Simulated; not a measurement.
# As6B4K6, r2SCAN: a self-consistent calculation at fixed positions

Program: an electronic-structure code (development build), plane waves with its own PAW datasets. The cell is a known structure type with other elements put in, at an estimated volume. It was generated, and needn't be a real material.

## Input

Lengths are in Å, energies in eV and positions fractional. Keys for the starting density, mixing and convergence are left out.

```yaml
crystal:
  lattice:
    - [10.224121, 0.0, 0.0]
    - [0.0, 5.836926, 0.0]
    - [-2.570605, 0.0, 6.875404]
  atoms:
    - { symbol: As, position: [0.5312, 0.25, 0.1887] }
    - { symbol: As, position: [0.4688, 0.75, 0.8113] }
    - { symbol: As, position: [0.1811, 0.25, 0.7465] }
    - { symbol: As, position: [0.8189, 0.75, 0.2535] }
    - { symbol: As, position: [0.7448, 0.25, 0.842] }
    - { symbol: As, position: [0.2552, 0.75, 0.158] }
    - { symbol: B, position: [0.6574, 0.9998, 0.0263] }
    - { symbol: B, position: [0.3426, 0.4998, 0.9737] }
    - { symbol: B, position: [0.3426, 0.0002, 0.9737] }
    - { symbol: B, position: [0.6574, 0.5002, 0.0263] }
    - { symbol: K, position: [0.4216, 0.25, 0.5548] }
    - { symbol: K, position: [0.5784, 0.75, 0.4452] }
    - { symbol: K, position: [0.852, 0.25, 0.4787] }
    - { symbol: K, position: [0.148, 0.75, 0.5213] }
    - { symbol: K, position: [0.0727, 0.25, 0.1338] }
    - { symbol: K, position: [0.9273, 0.75, 0.8662] }
kpoints:
  mp_grid: { grid: [2, 3, 3], shift: [0.0, 0.5, 0.5] }
magnetization:
  spin_polarized: false
scf:
  occupations: { method: fermi_dirac }
  lower_state_search: "off"
hamiltonian:
  pseudopotentials: { kind: paw }
  xc: r2scan
basis:
  ecutwfc: 500
```

## Result

- Free energy: -39066.7491 eV per cell, -2441.6718 eV per atom (its zero depends on the PAW datasets)
- Energy extrapolated to zero smearing: -39066.7145 eV per cell
- Valence electrons: 156
- k-points at the start of the run: 8
- Spin: not polarised

Electrons near each atom are the smooth valence density's integral over a sphere (radii in Å: As 1.40, B 1.15, K 1.40). The spheres may overlap, only waves up to 11 Å⁻¹ are summed, and the values aren't ionic charges.

| Atom | Electrons |
|---|---|
| As 1 | 13.96 |
| As 2 | 13.96 |
| As 3 | 13.99 |
| As 4 | 13.99 |
| As 5 | 14.01 |
| As 6 | 14.01 |
| B 7 | 2.20 |
| B 8 | 2.20 |
| B 9 | 2.20 |
| B 10 | 2.20 |
| K 11 | 7.86 |
| K 12 | 7.86 |
| K 13 | 7.87 |
| K 14 | 7.87 |
| K 15 | 7.83 |
| K 16 | 7.83 |

Long-wave Fourier components of the smooth valence density, as its integral over the cell times exp(-iG·r), in electrons:

| h k l | d, Å | Re | Im |
|---|---|---|---|
| 1 0 0 | 9.577 | -13.0 | 0.00 |
| 0 0 1 | 6.875 | 15.4 | 0.00 |
| 1 0 -1 | 6.833 | -10.8 | 0.00 |
| 1 1 0 | 4.984 | 5.90 | 0.00 |
| 1 -1 0 | 4.984 | -5.90 | 0.00 |
| 1 0 1 | 4.840 | 3.87 | 0.00 |
| 2 0 -1 | 4.795 | -6.15 | 0.00 |
| 2 0 0 | 4.788 | -9.86 | 0.00 |
| 0 1 1 | 4.450 | 15.8 | 0.00 |
| 0 1 -1 | 4.450 | -15.8 | 0.00 |
| 1 1 -1 | 4.438 | -11.1 | 0.00 |
| 1 -1 -1 | 4.438 | 11.1 | 0.00 |
| 1 1 1 | 3.726 | 24.5 | 0.00 |
| 1 -1 1 | 3.726 | -24.5 | 0.00 |

This state isn't known to be the ground state.
